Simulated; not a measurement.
# NbS, a composed functional: a self-consistent calculation at fixed positions

Program: an electronic-structure code (development build), plane waves with its own PAW datasets. The cell is a known structure type with other elements put in, then strained and with its atoms displaced. It was generated, and needn't be a real material.

## Input

Lengths are in Å, energies in eV and positions fractional. Keys for the starting density, mixing and convergence are left out.

```yaml
crystal:
  lattice:
    - [0.009136, 2.445092, 2.52403]
    - [2.461487, -0.000451, 2.533617]
    - [2.497802, 2.490994, -0.036766]
  atoms:
    - { symbol: Nb, position: [0.014288, 0.958049, 0.990484], spin: 1.0 }
    - { symbol: S, position: [0.580964, 0.486409, 0.490648] }
kpoints:
  mp_grid: { grid: [4, 4, 4], shift: [0, 0, 0] }
magnetization:
  spin_polarized: true
scf:
  occupations: { method: fermi_dirac }
hamiltonian:
  pseudopotentials: { kind: paw }
  xc: { exchange: pbe, correlation: pbe, exx: { coeff: 0.335 } }
basis:
  ecutwfc: 420
```

## Result

The hybrid ran on the mesh above. Its free energy and density were then corrected to a 6×6×6 mesh, by adding the change that a PBE run showed between the two meshes.

- Free energy: -5458.3315 eV per cell, -2729.1658 eV per atom (its zero depends on the PAW datasets)
- Valence electrons: 19
- k-points at the start of the run: 36
- Spin: collinear
- Total spin moment of the cell: about 0.0 μB

Electrons near each atom are the smooth valence density's integral over a sphere (radii in Å: Nb 1.40, S 1.32). The spheres may overlap, only waves up to 11 Å⁻¹ are summed, and the values aren't ionic charges. The spin moments are the program's own, from other spheres that don't overlap.

| Atom | Electrons | Spin moment, μB |
|---|---|---|
| Nb 1 | 11.59 | 0.01 |
| S 2 | 5.94 | 0.01 |

Long-wave Fourier components of the smooth valence density, as the integral over the cell of the density times exp(-iG·r), in electrons:

| h k l | d, Å | Re | Im |
|---|---|---|---|
| 0 0 1 | 2.928 | 4.06 | 0.24 |
| 1 1 1 | 2.872 | 3.99 | 2.47 |
| 0 1 0 | 2.871 | 3.78 | 1.50 |
| 1 0 0 | 2.857 | 4.27 | 0.68 |
| 1 1 0 | 2.547 | 7.09 | 0.21 |
| 0 1 1 | 2.475 | 6.69 | 1.92 |
| 1 0 1 | 2.468 | 6.76 | -0.89 |
| 0 1 -1 | 1.789 | 3.25 | 0.59 |
| 1 0 -1 | 1.784 | 3.20 | -0.67 |
| 1 2 1 | 1.766 | 2.85 | 1.21 |
| 1 1 2 | 1.764 | 3.05 | 0.67 |
| 2 1 1 | 1.756 | 2.96 | 0.09 |
| 1 -1 0 | 1.732 | 2.77 | -1.12 |
| 1 1 -1 | 1.542 | 1.92 | 0.11 |

This state isn't known to be the ground state. The atoms' spin moments are those before the correction to the finer mesh.
